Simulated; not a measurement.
# S, r2SCAN: a self-consistent calculation at fixed positions

Program: an electronic-structure code (development build), plane waves with its own PAW datasets. The system is an isolated atom, molecule or cluster in a periodic box.

## Input

Lengths are in Å, energies in eV and positions fractional. Keys for the starting density, mixing and convergence are left out.

```yaml
crystal:
  lattice:
    - [10.131697, 0.0, 0.0]
    - [0.0, 9.303035, 0.0]
    - [0.0, 0.0, 11.236565]
  atoms:
    - { symbol: S, position: [0.583045, 0.177061, 0.780072] }
kpoints:
  mp_grid: { grid: [1, 1, 1], shift: [0.0, 0.0, 0.0] }
magnetization:
  spin_polarized: false
scf:
  occupations: { method: gaussian, width: 0.1077 }
  lower_state_search: "off"
hamiltonian:
  pseudopotentials: { kind: paw }
  xc: r2scan
basis:
  ecutwfc: 500
```

## Result

- Free energy: -901.4915 eV per cell, -901.4915 eV per atom (its zero depends on the PAW datasets)
- Energy extrapolated to zero smearing: -901.4084 eV per cell
- Valence electrons: 6
- k-points at the start of the run: 1
- Spin: not polarised

Electrons near each atom are the smooth valence density's integral over a sphere (radii in Å: S 1.32). The spheres may overlap, only waves up to 11 Å⁻¹ are summed, and the values aren't ionic charges.

| Atom | Electrons |
|---|---|
| S 1 | 4.69 |

Long-wave Fourier components of the smooth valence density, as its integral over the cell times exp(-iG·r), in electrons:

| h k l | d, Å | Re | Im |
|---|---|---|---|
| 0 0 1 | 11.237 | 1.05 | 5.52 |
| 1 0 0 | 10.132 | -4.80 | 2.76 |
| 0 1 0 | 9.303 | 2.41 | -4.89 |
| 1 0 1 | 7.525 | -3.38 | -3.93 |
| 1 0 -1 | 7.525 | 1.69 | 4.90 |
| 0 1 1 | 7.166 | 4.93 | 1.36 |
| 0 1 -1 | 7.166 | -4.08 | -3.08 |
| 1 1 0 | 6.853 | 0.32 | 5.02 |
| 1 -1 0 | 6.853 | -4.18 | -2.80 |
| 1 1 1 | 5.850 | -4.57 | 1.18 |
| 1 1 -1 | 5.850 | 4.68 | 0.59 |
| 1 -1 1 | 5.850 | 1.85 | -4.34 |
| 1 -1 -1 | 5.850 | -3.32 | 3.36 |
| 0 0 2 | 5.618 | -4.30 | 1.71 |

This state isn't known to be the ground state.
